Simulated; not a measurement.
# Rb2Br6Mn2, a composed functional: a self-consistent calculation at fixed positions

Program: an electronic-structure code (development build), plane waves with its own PAW datasets. The cell is strained, with displaced atoms. It was generated, and needn't be a real material.

## Input

Lengths are in Å, energies in eV and positions fractional. Keys for the starting density, mixing and convergence are left out.

```yaml
crystal:
  lattice:
    - [3.837053, 6.448651, 0.063472]
    - [-3.665453, 6.349578, -0.01539]
    - [0.069149, 0.024341, 6.446709]
  atoms:
    - { symbol: Rb, position: [0.335269, 0.334086, 0.762739] }
    - { symbol: Rb, position: [0.657371, 0.670743, 0.248656] }
    - { symbol: Br, position: [0.145784, 0.183139, 0.254478] }
    - { symbol: Br, position: [0.839387, 0.307433, 0.771088] }
    - { symbol: Br, position: [0.678857, 0.167869, 0.233548] }
    - { symbol: Br, position: [0.83171, 0.847608, 0.744745] }
    - { symbol: Br, position: [0.177733, 0.66244, 0.259109] }
    - { symbol: Br, position: [0.324928, 0.820795, 0.762651] }
    - { symbol: Mn, position: [0.002854, 0.006684, 0.004484] }
    - { symbol: Mn, position: [0.998218, 0.997384, 0.511401] }
kpoints:
  mp_grid: { grid: [3, 3, 3], shift: [0.0, 0.5, 0.5] }
magnetization:
  spin_polarized: false
scf:
  occupations: { method: fermi_dirac }
  lower_state_search: "off"
hamiltonian:
  pseudopotentials: { kind: paw }
  xc: { exchange: r2scan, correlation: pbe }
basis:
  ecutwfc: 500
```

## Result

- Free energy: -31126.3063 eV per cell, -3112.6306 eV per atom (its zero depends on the PAW datasets)
- Energy extrapolated to zero smearing: -31126.1675 eV per cell
- Valence electrons: 90
- k-points at the start of the run: 14
- Spin: not polarised

Electrons near each atom are the smooth valence density's integral over a sphere (radii in Å: Rb 1.40, Br 1.40, Mn 1.40). The spheres may overlap, only waves up to 11 Å⁻¹ are summed, and the values aren't ionic charges.

| Atom | Electrons |
|---|---|
| Rb 1 | 7.44 |
| Rb 2 | 7.44 |
| Br 3 | 6.13 |
| Br 4 | 6.18 |
| Br 5 | 6.14 |
| Br 6 | 6.15 |
| Br 7 | 6.12 |
| Br 8 | 6.14 |
| Mn 9 | 14.12 |
| Mn 10 | 14.03 |

Long-wave Fourier components of the smooth valence density, as its integral over the cell times exp(-iG·r), in electrons:

| h k l | d, Å | Re | Im |
|---|---|---|---|
| 1 0 0 | 6.546 | 26.5 | -0.09 |
| 0 0 1 | 6.446 | 1.83 | 0.50 |
| 1 1 0 | 6.397 | 28.5 | 0.11 |
| 0 1 0 | 6.396 | 26.0 | -1.08 |
| 1 0 1 | 4.644 | 1.91 | 0.68 |
| 0 1 -1 | 4.573 | -2.33 | -3.81 |
| 1 1 1 | 4.557 | -3.04 | -0.21 |
| 1 0 -1 | 4.543 | -3.10 | -0.43 |
| 1 1 -1 | 4.524 | 4.33 | -2.54 |
| 0 1 1 | 4.508 | 2.20 | -0.30 |
| 2 1 0 | 3.750 | 25.6 | -0.69 |
| 1 -1 0 | 3.750 | 25.4 | 3.54 |
| 1 2 0 | 3.666 | 25.3 | -0.40 |
| 2 0 0 | 3.273 | 7.53 | -0.19 |

This state isn't known to be the ground state.
